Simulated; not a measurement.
# Ge, a composed functional: a self-consistent calculation at fixed positions

Program: an electronic-structure code (development build), plane waves with its own PAW datasets. The system is an isolated atom, molecule or cluster in a periodic box.

## Input

Lengths are in Å, energies in eV and positions fractional. Keys for the starting density, mixing and convergence are left out.

```yaml
crystal:
  lattice:
    - [7.434198, 0.0, 0.0]
    - [0.0, 7.434198, 0.0]
    - [0.0, 0.0, 7.434198]
  atoms:
    - { symbol: Ge, position: [0.5, 0.5, 0.5], spin: 2.0 }
kpoints:
  mp_grid: { grid: [1, 1, 1], shift: [0.0, 0.0, 0.0] }
magnetization:
  spin_polarized: true
scf:
  occupations: { method: fermi_dirac }
hamiltonian:
  pseudopotentials: { kind: paw }
  xc:
    exchange: { pbe: { weight: 1.0, kappa: 0.99, mu: 0.1099 } }
    correlation: pbe
basis:
  ecutwfc: 420
```

## Result

- Free energy: -4237.0077 eV per cell, -4237.0077 eV per atom (its zero depends on the PAW datasets)
- Energy extrapolated to zero smearing: -4236.9122 eV per cell
- Valence electrons: 14
- k-points at the start of the run: 1
- Spin: collinear
- Total spin moment of the cell: about 2.0 μB

Electrons near each atom are the smooth valence density's integral over a sphere (radii in Å: Ge 1.40). The spheres may overlap, only waves up to 11 Å⁻¹ are summed, and the values aren't ionic charges. The spin moments are the program's own, from other spheres that don't overlap.

| Atom | Electrons | Spin moment, μB |
|---|---|---|
| Ge 1 | 12.33 | 1.98 |

Long-wave Fourier components of the smooth valence density, as its integral over the cell times exp(-iG·r), in electrons:

| h k l | d, Å | Re | Im |
|---|---|---|---|
| 0 0 1 | 7.434 | -12.9 | 0.00 |
| 0 1 0 | 7.434 | -12.9 | 0.00 |
| 1 0 0 | 7.434 | -12.9 | 0.00 |
| 0 1 1 | 5.257 | 12.0 | 0.00 |
| 0 1 -1 | 5.257 | 12.0 | 0.00 |
| 1 0 1 | 5.257 | 12.0 | 0.00 |
| 1 0 -1 | 5.257 | 12.0 | 0.00 |
| 1 1 0 | 5.257 | 12.0 | 0.00 |
| 1 -1 0 | 5.257 | 12.0 | 0.00 |
| 1 1 1 | 4.292 | -11.3 | 0.00 |
| 1 1 -1 | 4.292 | -11.3 | 0.00 |
| 1 -1 1 | 4.292 | -11.3 | 0.00 |
| 1 -1 -1 | 4.292 | -11.3 | 0.00 |
| 0 0 2 | 3.717 | 10.7 | 0.00 |

This state isn't known to be the ground state.
